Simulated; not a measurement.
# TiGa2, a composed functional: a self-consistent calculation at fixed positions

Program: an electronic-structure code (development build), plane waves with its own PAW datasets. The cell is a known structure type with other elements put in, at an estimated volume. It was generated, and needn't be a real material.

## Input

Lengths are in Å, energies in eV and positions fractional. Keys for the starting density, mixing and convergence are left out.

```yaml
crystal:
  lattice:
    - [1.861078, 3.223478, 0.0]
    - [-1.861078, 3.223478, 0.0]
    - [0.0, 0.0, 3.975989]
  atoms:
    - { symbol: Ti, position: [0.0, 0.0, 0.0] }
    - { symbol: Ga, position: [0.3333, 0.3334, 0.5] }
    - { symbol: Ga, position: [0.6666, 0.6667, 0.5] }
kpoints:
  mp_grid: { grid: [4, 4, 3], shift: [0, 0, 0] }
magnetization:
  spin_polarized: false
scf:
  occupations: { method: methfessel_paxton, width: 0.1716 }
hamiltonian:
  pseudopotentials: { kind: paw }
  xc:
    exchange: hjs_pbesol
    correlation: pbesol
    exx: { coeff: 0.328, omega: 0.271 }
basis:
  ecutwfc: 420
```

## Result

The hybrid ran on the mesh above. Its free energy and density were then corrected to a 6×6×5 mesh, by adding the change that a PBEsol run showed between the two meshes.

- Free energy: -9999.9003 eV per cell, -3333.3001 eV per atom (its zero depends on the PAW datasets)
- Valence electrons: 38
- k-points at the start of the run: 14
- Spin: not polarised

Electrons near each atom are the smooth valence density's integral over a sphere (radii in Å: Ti 1.40, Ga 1.40). The spheres may overlap, only waves up to 11 Å⁻¹ are summed, and the values aren't ionic charges.

| Atom | Electrons |
|---|---|
| Ti 1 | 10.54 |
| Ga 2 | 12.95 |
| Ga 3 | 12.95 |

Long-wave Fourier components of the smooth valence density, as its integral over the cell times exp(-iG·r), in electrons:

| h k l | d, Å | Re | Im |
|---|---|---|---|
| 0 0 1 | 3.976 | -12.1 | 0.00 |
| 0 1 0 | 3.224 | -1.93 | 0.00 |
| 1 0 0 | 3.224 | -1.93 | 0.00 |
| 1 1 0 | 3.224 | -1.93 | 0.00 |
| 0 1 1 | 2.504 | 14.2 | 0.00 |
| 0 1 -1 | 2.504 | 14.2 | 0.00 |
| 1 0 1 | 2.504 | 14.2 | 0.00 |
| 1 0 -1 | 2.504 | 14.2 | 0.00 |
| 1 1 1 | 2.504 | 14.2 | 0.00 |
| 1 1 -1 | 2.504 | 14.2 | 0.00 |
| 0 0 2 | 1.988 | 18.6 | 0.00 |
| 1 -1 0 | 1.861 | 17.3 | 0.01 |
| 1 2 0 | 1.861 | 17.3 | 0.00 |
| 2 1 0 | 1.861 | 17.3 | 0.00 |

This state isn't known to be the ground state.
